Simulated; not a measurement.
# Ba2Ti2O6, r2SCAN: a self-consistent calculation at fixed positions

Program: an electronic-structure code (development build), plane waves with its own PAW datasets. The cell matches entry 9016624 of the Crystallography Open Database, at 0.993 times its volume per atom.

## Input

Lengths are in Å, energies in eV and positions fractional. Keys for the starting density, mixing and convergence are left out.

```yaml
crystal:
  lattice:
    - [4.00640837, 0.01140367, 3.99494484]
    - [0.0114336, 3.99495482, 0.0]
    - [3.98354117, -0.01140367, -3.99494484]
  atoms:
    - { symbol: Ba, position: [0.0, 0.0, 0.0] }
    - { symbol: Ba, position: [0.5, 0.0, 0.5] }
    - { symbol: Ti, position: [0.4893, 0.4893, 0.0] }
    - { symbol: Ti, position: [0.9893, 0.4893, 0.5] }
    - { symbol: O, position: [0.26565, 0.5113, 0.24565] }
    - { symbol: O, position: [0.76565, 0.5113, 0.74565] }
    - { symbol: O, position: [0.26565, 0.5113, 0.75435] }
    - { symbol: O, position: [0.76565, 0.5113, 0.25435] }
    - { symbol: O, position: [0.0113, 0.02, 0.5] }
    - { symbol: O, position: [0.5113, 0.02, 0.0] }
kpoints:
  mp_grid: { grid: [3, 5, 3], shift: [0.0, 0.0, 0.0] }
magnetization:
  spin_polarized: true
scf:
  occupations: { method: fermi_dirac, width: 0.0617 }
hamiltonian:
  pseudopotentials: { kind: paw }
  xc: r2scan
basis:
  ecutwfc: 500
```

## Result

- Free energy: -20367.6489 eV per cell, -2036.7649 eV per atom (its zero depends on the PAW datasets)
- Energy extrapolated to zero smearing: -20367.6489 eV per cell
- Valence electrons: 80
- k-points at the start of the run: 16
- Spin: collinear, with every site's spin moment under 0.01 μB

Electrons near each atom are the smooth valence density's integral over a sphere (radii in Å: Ba 1.40, Ti 1.40, O 0.95). The spheres may overlap, only waves up to 11 Å⁻¹ are summed, and the values aren't ionic charges.

| Atom | Electrons |
|---|---|
| Ba 1 | 7.44 |
| Ba 2 | 7.44 |
| Ti 3 | 11.90 |
| Ti 4 | 11.90 |
| O 5 | 5.76 |
| O 6 | 5.76 |
| O 7 | 5.76 |
| O 8 | 5.76 |
| O 9 | 5.76 |
| O 10 | 5.76 |

Long-wave Fourier components of the smooth valence density, as its integral over the cell times exp(-iG·r), in electrons:

| h k l | d, Å | Re | Im |
|---|---|---|---|
| 1 0 -1 | 3.995 | -17.1 | -1.03 |
| 1 0 1 | 3.995 | -17.1 | -1.03 |
| 0 1 0 | 3.995 | -17.1 | -1.03 |
| 2 0 0 | 2.829 | 11.1 | 4.10 |
| 1 1 1 | 2.829 | 11.1 | 4.10 |
| 1 1 -1 | 2.829 | 11.1 | 4.10 |
| 0 0 2 | 2.821 | 10.9 | 0.00 |
| 1 -1 1 | 2.821 | 10.9 | 0.00 |
| 1 -1 -1 | 2.821 | 10.9 | 0.00 |
| 2 1 0 | 2.313 | 13.7 | -8.21 |
| 0 1 2 | 2.304 | 14.1 | -2.75 |
| 0 1 -2 | 2.304 | 14.1 | -2.75 |
| 2 -1 0 | 2.304 | 14.1 | -2.75 |
| 2 0 -2 | 1.998 | 29.2 | -2.03 |

This state isn't known to be the ground state.
